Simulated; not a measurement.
# Sb4Ag2La2, PBEsol: a self-consistent calculation at fixed positions

Program: an electronic-structure code (development build), plane waves with its own PAW datasets. The cell is a known structure type with other elements put in, at an estimated volume. It was generated, and needn't be a real material.

## Input

Lengths are in Å, energies in eV and positions fractional. Keys for the starting density, mixing and convergence are left out.

```yaml
crystal:
  lattice:
    - [4.425034, 0.0, 0.0]
    - [0.0, 4.425034, 0.0]
    - [0.0, 0.0, 10.871707]
  atoms:
    - { symbol: Sb, position: [0.75, 0.25, 0.0] }
    - { symbol: Sb, position: [0.25, 0.75, 0.0] }
    - { symbol: Ag, position: [0.75, 0.25, 0.5] }
    - { symbol: Ag, position: [0.25, 0.75, 0.5] }
    - { symbol: Sb, position: [0.25, 0.25, 0.67363] }
    - { symbol: Sb, position: [0.75, 0.75, 0.32637] }
    - { symbol: La, position: [0.25, 0.25, 0.23788] }
    - { symbol: La, position: [0.75, 0.75, 0.76212] }
kpoints:
  mp_grid: { grid: [4, 4, 2], shift: [0.5, 0.5, 0.5] }
magnetization:
  spin_polarized: false
scf:
  occupations: { method: fermi_dirac }
  lower_state_search: "off"
hamiltonian:
  pseudopotentials: { kind: paw }
  xc: pbesol
basis:
  ecutwfc: 420
```

## Result

- Free energy: -53005.4748 eV per cell, -6625.6844 eV per atom (its zero depends on the PAW datasets)
- Energy extrapolated to zero smearing: -53005.4171 eV per cell
- Valence electrons: 120
- k-points at the start of the run: 3
- Spin: not polarised

Electrons near each atom are the smooth valence density's integral over a sphere (radii in Å: Sb 1.40, Ag 1.40, La 1.40). The spheres may overlap, only waves up to 11 Å⁻¹ are summed, and the values aren't ionic charges.

| Atom | Electrons |
|---|---|
| Sb 1 | 13.09 |
| Sb 2 | 13.09 |
| Ag 3 | 18.05 |
| Ag 4 | 18.05 |
| Sb 5 | 13.20 |
| Sb 6 | 13.20 |
| La 7 | 8.21 |
| La 8 | 8.21 |

Long-wave Fourier components of the smooth valence density, as its integral over the cell times exp(-iG·r), in electrons:

| h k l | d, Å | Re | Im |
|---|---|---|---|
| 0 0 1 | 10.872 | -19.8 | 0.00 |
| 0 0 2 | 5.436 | 28.4 | 0.00 |
| 0 1 1 | 4.098 | 7.50 | 0.00 |
| 0 1 -1 | 4.098 | -7.50 | 0.00 |
| 1 0 1 | 4.098 | 7.50 | 0.00 |
| 1 0 -1 | 4.098 | -7.50 | 0.00 |
| 0 0 3 | 3.624 | 9.77 | 0.00 |
| 0 1 2 | 3.432 | -17.6 | 0.00 |
| 0 1 -2 | 3.432 | 17.6 | 0.00 |
| 1 0 2 | 3.432 | -17.6 | 0.00 |
| 1 0 -2 | 3.432 | 17.6 | 0.00 |
| 1 1 0 | 3.129 | 17.6 | 0.00 |
| 1 -1 0 | 3.129 | -17.6 | 0.00 |
| 1 1 1 | 3.007 | 0.10 | 0.00 |

This state isn't known to be the ground state.
